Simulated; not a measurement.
# H2O4In2, r2SCAN: a self-consistent calculation at fixed positions

Program: an electronic-structure code (development build), plane waves with its own PAW datasets. The cell is a known structure type with other elements put in, at an estimated volume, with no exact symmetry. It was generated, and needn't be a real material.

## Input

Lengths are in Å, energies in eV and positions fractional. Keys for the starting density, mixing and convergence are left out.

```yaml
crystal:
  lattice:
    - [5.21935463, 0.05772437, -0.0046257]
    - [0.05004284, 4.42117884, 0.0122583]
    - [-0.00287608, 0.00879103, 3.21982023]
  atoms:
    - { symbol: H, position: [0.499549, 0.206202, 0.040686] }
    - { symbol: H, position: [0.028008, 0.753272, 0.489798] }
    - { symbol: O, position: [0.599797, 0.013406, 0.023487] }
    - { symbol: O, position: [0.120904, 0.984318, 0.478939] }
    - { symbol: O, position: [0.35797, 0.475808, 0.996208] }
    - { symbol: O, position: [0.877063, 0.505668, 0.533027] }
    - { symbol: In, position: [0.006675, 0.28266, 0.021649] }
    - { symbol: In, position: [0.495717, 0.756001, 0.521456] }
kpoints:
  mp_grid: { grid: [4, 4, 6], shift: [0.0, 0.5, 0.0] }
magnetization:
  spin_polarized: false
scf:
  occupations: { method: gaussian, width: 0.2013 }
  lower_state_search: "off"
hamiltonian:
  pseudopotentials: { kind: paw }
  xc: r2scan
basis:
  ecutwfc: 500
```

## Result

- Free energy: -13530.9256 eV per cell, -1691.3657 eV per atom (its zero depends on the PAW datasets)
- Energy extrapolated to zero smearing: -13530.9256 eV per cell
- Valence electrons: 52
- k-points at the start of the run: 48
- Spin: not polarised

Electrons near each atom are the smooth valence density's integral over a sphere (radii in Å: H 0.66, O 0.95, In 1.40). The spheres may overlap, only waves up to 11 Å⁻¹ are summed, and the values aren't ionic charges.

| Atom | Electrons |
|---|---|
| H 1 | 1.08 |
| H 2 | 0.81 |
| O 3 | 5.97 |
| O 4 | 5.86 |
| O 5 | 5.82 |
| O 6 | 5.85 |
| In 7 | 11.98 |
| In 8 | 11.77 |

Long-wave Fourier components of the smooth valence density, as the integral over the cell of the density times exp(-iG·r), in electrons:

| h k l | d, Å | Re | Im |
|---|---|---|---|
| 1 0 0 | 5.218 | 0.00 | -1.90 |
| 0 1 0 | 4.420 | -1.42 | -0.33 |
| 1 1 0 | 3.411 | -3.12 | -14.1 |
| 1 -1 0 | 3.336 | -2.85 | 13.7 |
| 0 0 1 | 3.220 | 0.10 | -0.41 |
| 1 0 -1 | 2.743 | 1.25 | 0.20 |
| 1 0 1 | 2.738 | 0.09 | -2.03 |
| 0 1 1 | 2.609 | -3.37 | -17.3 |
| 2 0 0 | 2.609 | 14.9 | -0.19 |
| 0 1 -1 | 2.596 | 0.35 | -13.4 |
| 1 1 1 | 2.345 | -2.06 | 10.2 |
| 1 1 -1 | 2.338 | -3.31 | 10.8 |
| 1 -1 -1 | 2.323 | -1.23 | 9.90 |
| 1 -1 1 | 2.311 | -0.64 | 9.48 |

This state isn't known to be the ground state.
